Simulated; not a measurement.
# Te2Rh2, PBE0: a self-consistent calculation at fixed positions

Program: an electronic-structure code (development build), plane waves with its own PAW datasets. The cell is strained, with displaced atoms. It was generated, and needn't be a real material.

## Input

Lengths are in Å, energies in eV and positions fractional. Keys for the starting density, mixing and convergence are left out.

```yaml
crystal:
  lattice:
    - [2.104175, 3.589773, 0.001034]
    - [-2.005704, 3.532921, -0.058344]
    - [0.08423, -0.046937, 5.773647]
  atoms:
    - { symbol: Te, position: [0.321116, 0.35969, 0.261369] }
    - { symbol: Te, position: [0.652935, 0.714284, 0.743095] }
    - { symbol: Rh, position: [0.950331, 0.98514, 0.003954] }
    - { symbol: Rh, position: [0.045384, 0.033911, 0.49644] }
kpoints:
  mp_grid: { grid: [3, 3, 2], shift: [0, 0, 0] }
magnetization:
  spin_polarized: false
scf:
  occupations: { method: fermi_dirac }
hamiltonian:
  pseudopotentials: { kind: paw }
  xc: pbe0
basis:
  ecutwfc: 420
```

## Result

The hybrid ran on the mesh above. Its free energy and density were then corrected to a 5×5×3 mesh, by adding the change that a PBE run showed between the two meshes.

- Free energy: -26776.9448 eV per cell, -6694.2362 eV per atom (its zero depends on the PAW datasets)
- Valence electrons: 66
- k-points at the start of the run: 10
- Spin: not polarised

Electrons near each atom are the smooth valence density's integral over a sphere (radii in Å: Te 1.40, Rh 1.40). The spheres may overlap, only waves up to 11 Å⁻¹ are summed, and the values aren't ionic charges.

| Atom | Electrons |
|---|---|
| Te 1 | 14.13 |
| Te 2 | 14.13 |
| Rh 3 | 16.31 |
| Rh 4 | 16.37 |

Long-wave Fourier components of the smooth valence density, as its integral over the cell times exp(-iG·r), in electrons:

| h k l | d, Å | Re | Im |
|---|---|---|---|
| 0 0 1 | 5.771 | -1.54 | -0.68 |
| 1 0 0 | 3.602 | 12.6 | -0.56 |
| 1 1 0 | 3.560 | 10.2 | 0.78 |
| 0 1 0 | 3.515 | 14.7 | 0.75 |
| 1 0 1 | 3.079 | -15.9 | 4.95 |
| 1 1 -1 | 3.053 | -14.5 | 12.1 |
| 0 1 -1 | 3.048 | 17.2 | 0.09 |
| 1 0 -1 | 3.032 | 16.6 | 8.53 |
| 1 1 1 | 3.007 | 16.3 | 6.37 |
| 0 1 1 | 2.959 | -15.3 | 6.67 |
| 0 0 2 | 2.886 | 2.92 | 0.46 |
| 1 0 2 | 2.271 | 23.9 | 0.64 |
| 0 1 -2 | 2.268 | 20.2 | -1.84 |
| 1 1 -2 | 2.260 | 22.8 | -1.70 |

This state isn't known to be the ground state.
